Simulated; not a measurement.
# Cu2Yb2Ge2, a composed functional +U: a self-consistent calculation at fixed positions

Program: an electronic-structure code (development build), plane waves with its own PAW datasets. The cell is a slab in vacuum. It was generated, and needn't be a real material.

## Input

Lengths are in Å, energies in eV and positions fractional. Keys for the starting density, mixing and convergence are left out.

```yaml
crystal:
  lattice:
    - [7.247347, 0.0, 0.0]
    - [-0.002573, -4.332265, 0.0]
    - [0.0, 0.0, 19.58638545]
  atoms:
    - { symbol: Cu, position: [0.710558, 0.741683, 0.56602508], spin: 1.0 }
    - { symbol: Cu, position: [0.215023, 0.765078, 0.43947913], spin: 1.0 }
    - { symbol: Yb, position: [0.001088, 0.248139, 0.50351138], spin: 1.0 }
    - { symbol: Yb, position: [0.503751, 0.252522, 0.50183522], spin: 1.0 }
    - { symbol: Ge, position: [0.259807, 0.760866, 0.56560604] }
    - { symbol: Ge, position: [0.777614, 0.755387, 0.43397492] }
kpoints:
  mp_grid: { grid: [3, 4, 1], shift: [0.5, 0.0, 0.0] }
magnetization:
  spin_polarized: true
scf:
  occupations: { method: fermi_dirac }
hamiltonian:
  pseudopotentials: { kind: paw }
  xc: { exchange: { b88: 0.37, pbe: 0.63 }, correlation: lyp }
  hubbard:
    sites:
      - { species: Cu, l: d, u_eff: 4.55 }
      - { species: Yb, l: f, u_eff: 2.63 }
    projectors: atomic
efield:
  axis: 3
  dipole_correction: true
basis:
  ecutwfc: 420
```

## Result

- Free energy: -49447.0767 eV per cell, -8241.1794 eV per atom (its zero depends on the PAW datasets)
- Energy extrapolated to zero smearing: -49446.9749 eV per cell
- Valence electrons: 114
- k-points at the start of the run: 7
- Spin: collinear, with every site's spin moment under 0.01 μB

Electrons near each atom are the smooth valence density's integral over a sphere (radii in Å: Cu 1.40, Yb 1.40, Ge 1.40). The spheres may overlap, only waves up to 11 Å⁻¹ are summed, and the values aren't ionic charges.

| Atom | Electrons |
|---|---|
| Cu 1 | 18.29 |
| Cu 2 | 18.34 |
| Yb 3 | 22.07 |
| Yb 4 | 22.05 |
| Ge 5 | 12.75 |
| Ge 6 | 12.70 |

Long-wave Fourier components of the smooth valence density, as the integral over the cell of the density times exp(-iG·r), in electrons:

| h k l | d, Å | Re | Im |
|---|---|---|---|
| 0 0 1 | 19.586 | -108 | 1.37 |
| 0 0 2 | 9.793 | 89.7 | -2.39 |
| 1 0 0 | 7.247 | 0.97 | 0.07 |
| 1 0 1 | 6.797 | -4.10 | -4.09 |
| 1 0 -1 | 6.797 | 2.25 | 4.39 |
| 0 0 3 | 6.529 | -64.8 | 2.84 |
| 1 0 2 | 5.826 | 6.83 | 6.85 |
| 1 0 -2 | 5.826 | -5.25 | -8.31 |
| 0 0 4 | 4.897 | 38.1 | -2.70 |
| 1 0 3 | 4.851 | -8.83 | -7.94 |
| 1 0 -3 | 4.851 | 7.63 | 10.8 |
| 0 1 0 | 4.332 | 1.80 | 17.1 |
| 0 1 1 | 4.230 | -1.53 | -13.3 |
| 0 1 -1 | 4.230 | -1.77 | -11.8 |

This state isn't known to be the ground state.
